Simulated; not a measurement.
# CeB6, r2SCAN: a self-consistent calculation at fixed positions

Program: an electronic-structure code (development build), plane waves with its own PAW datasets. The cell matches entry 2101693 of the Crystallography Open Database, at 1.030 times its volume per atom.

## Input

Lengths are in Å, energies in eV and positions fractional. Keys for the starting density, mixing and convergence are left out.

```yaml
crystal:
  lattice:
    - [4.17896997, 0.0, 0.0]
    - [0.0, 4.17896997, 0.0]
    - [0.0, 0.0, 4.17896997]
  atoms:
    - { symbol: Ce, position: [0.5, 0.5, 0.5] }
    - { symbol: B, position: [0.0, 0.0, 0.2973] }
    - { symbol: B, position: [0.0, 0.0, 0.7027] }
    - { symbol: B, position: [0.2973, 0.0, 0.0] }
    - { symbol: B, position: [0.7027, 0.0, 0.0] }
    - { symbol: B, position: [0.0, 0.2973, 0.0] }
    - { symbol: B, position: [0.0, 0.7027, 0.0] }
kpoints:
  mp_grid: { grid: [4, 4, 4], shift: [0.0, 0.0, 0.0] }
magnetization:
  spin_polarized: true
scf:
  occupations: { method: fermi_dirac }
hamiltonian:
  pseudopotentials: { kind: paw }
  xc: r2scan
basis:
  ecutwfc: 500
```

## Result

- Free energy: -7533.1285 eV per cell, -1076.1612 eV per atom (its zero depends on the PAW datasets)
- Energy extrapolated to zero smearing: -7533.0963 eV per cell
- Valence electrons: 30
- k-points at the start of the run: 36 (the crystal's symmetry wasn't imposed)
- Spin: collinear
- Total spin moment of the cell: about 1.2 μB

Electrons near each atom are the smooth valence density's integral over a sphere (radii in Å: Ce 1.40, B 1.15). The spheres may overlap, only waves up to 11 Å⁻¹ are summed, and the values aren't ionic charges. The spin moments are the program's own, from other spheres that don't overlap.

| Atom | Electrons | Spin moment, μB |
|---|---|---|
| Ce 1 | 9.27 | 1.06 |
| B 2 | 3.57 | 0.00 |
| B 3 | 3.57 | 0.00 |
| B 4 | 3.57 | 0.00 |
| B 5 | 3.57 | 0.00 |
| B 6 | 3.57 | 0.00 |
| B 7 | 3.57 | 0.00 |

Long-wave Fourier components of the smooth valence density, as its integral over the cell times exp(-iG·r), in electrons:

| h k l | d, Å | Re | Im |
|---|---|---|---|
| 0 1 1 | 2.955 | 5.58 | 0.00 |
| 0 1 -1 | 2.955 | 5.58 | 0.00 |
| 1 0 1 | 2.955 | 5.58 | 0.00 |
| 1 0 -1 | 2.955 | 5.58 | 0.00 |
| 1 1 0 | 2.955 | 5.58 | 0.00 |
| 1 -1 0 | 2.955 | 5.58 | 0.00 |
| 1 1 1 | 2.413 | -4.69 | 0.00 |
| 1 1 -1 | 2.413 | -4.67 | 0.00 |
| 1 -1 1 | 2.413 | -4.67 | 0.00 |
| 1 -1 -1 | 2.413 | -4.67 | 0.00 |
| 0 0 2 | 2.090 | 3.37 | 0.00 |
| 0 2 0 | 2.090 | 3.37 | 0.00 |
| 2 0 0 | 2.090 | 3.37 | 0.00 |
| 0 1 2 | 1.869 | -1.19 | 0.00 |

This state isn't known to be the ground state. An open f shell has many self-consistent states, and a run often ends in a higher one.
